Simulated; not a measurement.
# Na2Mn2Cl8, r2SCAN: a self-consistent calculation at fixed positions

Program: an electronic-structure code (development build), plane waves with its own PAW datasets. The cell is a known structure type with other elements put in, then strained and with its atoms displaced. It was generated, and needn't be a real material.

## Input

Lengths are in Å, energies in eV and positions fractional. Keys for the starting density, mixing and convergence are left out.

```yaml
crystal:
  lattice:
    - [6.996308, 0.015179, -0.009711]
    - [0.012903, 5.928692, 0.008375]
    - [-2.245002, 0.004494, 6.623533]
  atoms:
    - { symbol: Na, position: [0.512547, 0.511774, 0.99726] }
    - { symbol: Na, position: [0.495473, 0.980027, 0.515908] }
    - { symbol: Mn, position: [0.003289, 0.50965, 0.517215] }
    - { symbol: Mn, position: [0.003185, 0.001519, 0.003694] }
    - { symbol: Cl, position: [0.888675, 0.794965, 0.672441] }
    - { symbol: Cl, position: [0.138883, 0.297243, 0.836734] }
    - { symbol: Cl, position: [0.124418, 0.229849, 0.347196] }
    - { symbol: Cl, position: [0.89014, 0.746167, 0.161888] }
    - { symbol: Cl, position: [0.320675, 0.672531, 0.614971] }
    - { symbol: Cl, position: [0.698419, 0.111959, 0.839719] }
    - { symbol: Cl, position: [0.661848, 0.301374, 0.382774] }
    - { symbol: Cl, position: [0.310804, 0.871881, 0.127216] }
kpoints:
  mp_grid: { grid: [3, 3, 3], shift: [0.5, 0.5, 0.0] }
magnetization:
  spin_polarized: false
scf:
  occupations: { method: fermi_dirac }
  lower_state_search: "off"
hamiltonian:
  pseudopotentials: { kind: paw }
  xc: r2scan
basis:
  ecutwfc: 500
```

## Result

- Free energy: -19465.2590 eV per cell, -1622.1049 eV per atom (its zero depends on the PAW datasets)
- Energy extrapolated to zero smearing: -19464.9713 eV per cell
- Valence electrons: 104
- k-points at the start of the run: 14
- Spin: not polarised

Electrons near each atom are the smooth valence density's integral over a sphere (radii in Å: Na 1.40, Mn 1.40, Cl 1.28). The spheres may overlap, only waves up to 11 Å⁻¹ are summed, and the values aren't ionic charges.

| Atom | Electrons |
|---|---|
| Na 1 | 8.20 |
| Na 2 | 8.50 |
| Mn 3 | 14.20 |
| Mn 4 | 14.66 |
| Cl 5 | 6.24 |
| Cl 6 | 6.21 |
| Cl 7 | 6.20 |
| Cl 8 | 6.27 |
| Cl 9 | 6.26 |
| Cl 10 | 6.32 |
| Cl 11 | 6.19 |
| Cl 12 | 6.28 |

Long-wave Fourier components of the smooth valence density, as its integral over the cell times exp(-iG·r), in electrons:

| h k l | d, Å | Re | Im |
|---|---|---|---|
| 1 0 0 | 6.623 | 18.3 | -1.53 |
| 0 0 1 | 6.620 | -1.54 | 3.21 |
| 0 1 0 | 5.929 | 4.46 | 2.31 |
| 1 0 -1 | 5.688 | 2.96 | 0.01 |
| 1 1 0 | 4.428 | 1.09 | 2.37 |
| 0 1 1 | 4.423 | 14.1 | -0.59 |
| 0 1 -1 | 4.410 | 16.1 | 1.77 |
| 1 -1 0 | 4.406 | -1.36 | 1.57 |
| 1 1 -1 | 4.108 | 40.5 | 0.66 |
| 1 -1 -1 | 4.101 | 46.7 | 1.33 |
| 1 0 1 | 4.072 | 0.25 | 0.98 |
| 2 0 -1 | 3.438 | -0.30 | 0.12 |
| 1 0 -2 | 3.437 | 7.35 | 0.20 |
| 1 1 1 | 3.364 | 23.0 | -3.95 |

This state isn't known to be the ground state.
